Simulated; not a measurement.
# Cs4F8O2Te, PBE: a self-consistent calculation at fixed positions

Program: an electronic-structure code (development build), plane waves with its own PAW datasets. The cell is a crystal's, with a point defect. It was generated, and needn't be a real material.

## Input

Lengths are in Å, energies in eV and positions fractional. Keys for the starting density, mixing and convergence are left out.

```yaml
crystal:
  lattice:
    - [6.568833, -0.008434, -0.052631]
    - [3.293638, -7.1378, -0.014621]
    - [0.056372, 0.011456, -7.051881]
  atoms:
    - { symbol: Cs, position: [0.538026, 0.886401, 0.747674] }
    - { symbol: Cs, position: [0.410943, 0.137633, 0.25778] }
    - { symbol: F, position: [0.149986, 0.178153, 0.955963] }
    - { symbol: F, position: [0.882071, 0.809283, 0.45107] }
    - { symbol: F, position: [0.30406, 0.792215, 0.071281] }
    - { symbol: F, position: [0.688628, 0.201007, 0.569107] }
    - { symbol: F, position: [0.881208, 0.773718, 0.073607] }
    - { symbol: F, position: [0.098999, 0.234118, 0.562509] }
    - { symbol: F, position: [0.643583, 0.219591, 0.931866] }
    - { symbol: F, position: [0.334324, 0.780911, 0.464888] }
    - { symbol: Cs, position: [0.283059, 0.510248, 0.767428] }
    - { symbol: Cs, position: [0.786895, 0.479527, 0.219195] }
    - { symbol: O, position: [0.773036, 0.458128, 0.761632] }
    - { symbol: O, position: [0.236021, 0.530346, 0.269213] }
    - { symbol: Te, position: [0.906431, 0.196378, 0.768757] }
kpoints:
  mp_grid: { grid: [3, 3, 3], shift: [0.5, 0.0, 0.5] }
magnetization:
  spin_polarized: false
scf:
  occupations: { method: fermi_dirac }
  lower_state_search: "off"
hamiltonian:
  pseudopotentials: { kind: paw }
  xc: pbe
basis:
  ecutwfc: 420
```

## Result

- Free energy: -37261.0130 eV per cell, -2484.0675 eV per atom (its zero depends on the PAW datasets)
- Energy extrapolated to zero smearing: -37260.6295 eV per cell
- Valence electrons: 120
- k-points at the start of the run: 14
- Spin: not polarised

Electrons near each atom are the smooth valence density's integral over a sphere (radii in Å: Cs 1.40, F 0.96, O 0.95, Te 1.40). The spheres may overlap, only waves up to 11 Å⁻¹ are summed, and the values aren't ionic charges.

| Atom | Electrons |
|---|---|
| Cs 1 | 6.70 |
| Cs 2 | 6.70 |
| F 3 | 6.71 |
| F 4 | 6.47 |
| F 5 | 6.48 |
| F 6 | 6.71 |
| F 7 | 6.49 |
| F 8 | 6.71 |
| F 9 | 6.73 |
| F 10 | 6.50 |
| Cs 11 | 6.70 |
| Cs 12 | 6.69 |
| O 13 | 5.62 |
| O 14 | 5.12 |
| Te 15 | 14.56 |

Long-wave Fourier components of the smooth valence density, as its integral over the cell times exp(-iG·r), in electrons:

| h k l | d, Å | Re | Im |
|---|---|---|---|
| 0 1 0 | 7.133 | 2.80 | -14.3 |
| 0 0 1 | 7.051 | 2.41 | 14.6 |
| 1 1 0 | 5.972 | 8.30 | -8.10 |
| 1 0 0 | 5.960 | 7.61 | 4.56 |
| 0 1 -1 | 5.023 | -23.9 | -6.61 |
| 0 1 1 | 5.007 | 22.1 | 2.69 |
| 1 0 1 | 4.588 | -13.2 | 5.38 |
| 1 1 1 | 4.587 | 12.8 | 10.5 |
| 1 1 -1 | 4.528 | -13.0 | -14.6 |
| 1 0 -1 | 4.517 | 13.0 | -5.89 |
| 1 2 0 | 3.857 | -14.9 | -8.63 |
| 1 -1 0 | 3.847 | -13.2 | 8.31 |
| 0 2 0 | 3.567 | -31.8 | -5.65 |
| 0 0 2 | 3.526 | -0.66 | -0.59 |

This state isn't known to be the ground state.
